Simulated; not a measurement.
# Re2Y2Al4, a composed functional: a self-consistent calculation at fixed positions

Program: an electronic-structure code (development build), plane waves with its own PAW datasets. The cell is a known structure type with other elements put in, at an estimated volume. It was generated, and needn't be a real material.

## Input

Lengths are in Å, energies in eV and positions fractional. Keys for the starting density, mixing and convergence are left out.

```yaml
crystal:
  lattice:
    - [3.95324, 0.0, 0.0]
    - [1.97662, -4.772984, 0.0]
    - [0.0, 0.0, -6.687675]
  atoms:
    - { symbol: Re, position: [0.78756, 0.42488, 0.75] }
    - { symbol: Re, position: [0.21244, 0.57512, 0.25] }
    - { symbol: "Y", position: [0.06858, 0.86284, 0.75] }
    - { symbol: "Y", position: [0.93142, 0.13716, 0.25] }
    - { symbol: Al, position: [0.35706, 0.28588, 0.95022] }
    - { symbol: Al, position: [0.64294, 0.71412, 0.45022] }
    - { symbol: Al, position: [0.64294, 0.71412, 0.04978] }
    - { symbol: Al, position: [0.35706, 0.28588, 0.54978] }
kpoints:
  mp_grid: { grid: [3, 3, 2], shift: [0, 0, 0] }
magnetization:
  spin_polarized: false
scf:
  occupations: { method: fermi_dirac }
hamiltonian:
  pseudopotentials: { kind: paw }
  xc:
    exchange: pbe
    correlation: pbe
    exx: [{ coeff: 0.349, omega: 0.583 }, { coeff: 0.057 }]
basis:
  ecutwfc: 420
```

## Result

The hybrid ran on the mesh above. Its free energy and density were then corrected to a 5×4×3 mesh, by adding the change that a PBE run showed between the two meshes.

- Free energy: -31593.5335 eV per cell, -3949.1917 eV per atom (its zero depends on the PAW datasets)
- Valence electrons: 64
- k-points at the start of the run: 8
- Spin: not polarised

Electrons near each atom are the smooth valence density's integral over a sphere (radii in Å: Re 1.40, Y 1.40, Al 1.40). The spheres may overlap, only waves up to 11 Å⁻¹ are summed, and the values aren't ionic charges.

| Atom | Electrons |
|---|---|
| Re 1 | 14.28 |
| Re 2 | 14.28 |
| Y 3 | 9.21 |
| Y 4 | 9.21 |
| Al 5 | 2.79 |
| Al 6 | 2.79 |
| Al 7 | 2.79 |
| Al 8 | 2.79 |

Long-wave Fourier components of the smooth valence density, as its integral over the cell times exp(-iG·r), in electrons:

| h k l | d, Å | Re | Im |
|---|---|---|---|
| 0 1 0 | 4.773 | -12.2 | 0.00 |
| 0 1 1 | 3.885 | 0.58 | 0.00 |
| 0 1 -1 | 3.885 | -0.58 | 0.00 |
| 1 0 0 | 3.652 | 13.9 | 0.00 |
| 1 1 0 | 3.652 | 13.9 | 0.00 |
| 0 0 2 | 3.344 | -27.9 | 0.00 |
| 1 0 1 | 3.205 | -11.9 | 0.00 |
| 1 0 -1 | 3.205 | 11.9 | 0.00 |
| 1 1 1 | 3.205 | 11.9 | 0.00 |
| 1 1 -1 | 3.205 | -11.9 | 0.00 |
| 0 1 2 | 2.739 | 6.89 | 0.00 |
| 0 1 -2 | 2.739 | 6.89 | 0.00 |
| 1 2 0 | 2.479 | -5.61 | 0.00 |
| 1 -1 0 | 2.479 | -5.61 | 0.00 |

This state isn't known to be the ground state.
